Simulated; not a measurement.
# Si2As2Ta2, HSE06: a self-consistent calculation at fixed positions

Program: an electronic-structure code (development build), plane waves with its own PAW datasets. The cell is strained, with displaced atoms. It was generated, and needn't be a real material.

## Input

Lengths are in Å, energies in eV and positions fractional. Keys for the starting density, mixing and convergence are left out.

```yaml
crystal:
  lattice:
    - [3.370417, 0.007621, -0.000258]
    - [0.007621, 3.365198, 0.003166]
    - [-0.000579, 0.007109, 7.589768]
  atoms:
    - { symbol: Si, position: [0.016429, 0.971499, 0.995495] }
    - { symbol: Si, position: [0.486941, 0.490242, 0.98534] }
    - { symbol: As, position: [0.56274, 0.956024, 0.590138] }
    - { symbol: As, position: [0.029575, 0.521316, 0.409631] }
    - { symbol: Ta, position: [0.489074, 0.967446, 0.270996] }
    - { symbol: Ta, position: [0.992067, 0.516371, 0.776092] }
kpoints:
  mp_grid: { grid: [3, 3, 1], shift: [0, 0, 0] }
magnetization:
  spin_polarized: false
scf:
  occupations: { method: methfessel_paxton, width: 0.0174 }
hamiltonian:
  pseudopotentials: { kind: paw }
  xc: hse06
basis:
  ecutwfc: 420
```

## Result

The hybrid ran on the mesh above. Its free energy and density were then corrected to a 5×5×3 mesh, by adding the change that a PBE run showed between the two meshes.

- Free energy: -30852.7669 eV per cell, -5142.1278 eV per atom (its zero depends on the PAW datasets)
- Valence electrons: 64
- k-points at the start of the run: 5
- Spin: not polarised

Electrons near each atom are the smooth valence density's integral over a sphere (radii in Å: Si 1.40, As 1.40, Ta 1.40). The spheres may overlap, only waves up to 11 Å⁻¹ are summed, and the values aren't ionic charges.

| Atom | Electrons |
|---|---|
| Si 1 | 4.41 |
| Si 2 | 4.43 |
| As 3 | 14.55 |
| As 4 | 14.65 |
| Ta 5 | 11.61 |
| Ta 6 | 11.94 |

Long-wave Fourier components of the smooth valence density, as its integral over the cell times exp(-iG·r), in electrons:

| h k l | d, Å | Re | Im |
|---|---|---|---|
| 0 0 1 | 7.590 | -16.5 | 0.35 |
| 0 0 2 | 3.795 | -2.63 | 5.42 |
| 1 0 0 | 3.370 | 0.70 | 1.71 |
| 0 1 0 | 3.365 | -0.52 | 6.91 |
| 1 0 -1 | 3.080 | 5.49 | -4.74 |
| 1 0 1 | 3.080 | -2.38 | 1.07 |
| 0 1 1 | 3.079 | -1.89 | -6.04 |
| 0 1 -1 | 3.074 | -1.72 | -0.76 |
| 0 0 3 | 2.530 | 2.93 | 0.47 |
| 1 0 -2 | 2.520 | -4.31 | -14.9 |
| 0 1 2 | 2.520 | 0.53 | -16.1 |
| 1 0 2 | 2.520 | 4.90 | 16.3 |
| 0 1 -2 | 2.515 | -0.71 | 16.2 |
| 1 1 0 | 2.387 | -24.9 | 2.72 |

This state isn't known to be the ground state.
